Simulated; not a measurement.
# O7Mn2In2, r2SCAN: a self-consistent calculation at fixed positions

Program: an electronic-structure code (development build), plane waves with its own PAW datasets. The cell is a known structure type with other elements put in, at an estimated volume. It was generated, and needn't be a real material.

## Input

Lengths are in Å, energies in eV and positions fractional. Keys for the starting density, mixing and convergence are left out.

```yaml
crystal:
  lattice:
    - [3.47421747, 4.49604549, 0.0]
    - [3.47421747, -4.49604549, 0.0]
    - [1.04279946, 0.0, -4.6423709]
  atoms:
    - { symbol: O, position: [0.0, 0.0, 0.0] }
    - { symbol: O, position: [0.388, 0.078, 0.292] }
    - { symbol: O, position: [0.922, 0.612, 0.708] }
    - { symbol: O, position: [0.612, 0.922, 0.708] }
    - { symbol: O, position: [0.078, 0.388, 0.292] }
    - { symbol: Mn, position: [0.307, 0.693, 0.5] }
    - { symbol: Mn, position: [0.693, 0.307, 0.5] }
    - { symbol: In, position: [0.21, 0.21, 0.108] }
    - { symbol: In, position: [0.79, 0.79, 0.892] }
    - { symbol: O, position: [0.392, 0.392, 0.767] }
    - { symbol: O, position: [0.608, 0.608, 0.233] }
kpoints:
  mp_grid: { grid: [4, 4, 4], shift: [0.5, 0.5, 0.0] }
magnetization:
  spin_polarized: false
scf:
  occupations: { method: cold, width: 0.0108 }
  lower_state_search: "off"
hamiltonian:
  pseudopotentials: { kind: paw }
  xc: r2scan
basis:
  ecutwfc: 500
```

## Result

- Free energy: -22985.8638 eV per cell, -2089.6240 eV per atom (its zero depends on the PAW datasets)
- Energy extrapolated to zero smearing: -22985.8638 eV per cell
- Valence electrons: 98
- k-points at the start of the run: 22
- Spin: not polarised

Electrons near each atom are the smooth valence density's integral over a sphere (radii in Å: O 0.95, Mn 1.40, In 1.40). The spheres may overlap, only waves up to 11 Å⁻¹ are summed, and the values aren't ionic charges.

| Atom | Electrons |
|---|---|
| O 1 | 6.22 |
| O 2 | 5.81 |
| O 3 | 5.81 |
| O 4 | 5.81 |
| O 5 | 5.81 |
| Mn 6 | 13.90 |
| Mn 7 | 13.90 |
| In 8 | 14.62 |
| In 9 | 14.62 |
| O 10 | 5.68 |
| O 11 | 5.68 |

Long-wave Fourier components of the smooth valence density, as the integral over the cell of the density times exp(-iG·r), in electrons:

| h k l | d, Å | Re | Im |
|---|---|---|---|
| 0 1 0 | 5.413 | -5.56 | 0.00 |
| 1 0 0 | 5.413 | -5.56 | 0.00 |
| 0 0 1 | 4.642 | -8.38 | 0.00 |
| 1 -1 0 | 4.496 | 9.21 | 0.00 |
| 0 1 1 | 3.875 | 0.12 | 0.00 |
| 1 0 1 | 3.875 | 0.12 | 0.00 |
| 1 1 0 | 3.390 | -4.62 | 0.00 |
| 0 1 -1 | 3.254 | 28.3 | 0.00 |
| 1 0 -1 | 3.254 | 28.3 | 0.00 |
| 1 -1 1 | 3.230 | 35.9 | 0.00 |
| 1 -1 -1 | 3.230 | 35.9 | 0.00 |
| 1 1 1 | 3.078 | -38.7 | 0.00 |
| 1 -2 0 | 2.741 | 16.5 | 0.00 |
| 2 -1 0 | 2.741 | 16.5 | 0.00 |

This state isn't known to be the ground state. Spin polarisation was switched off, and a magnetic state may lie much lower.
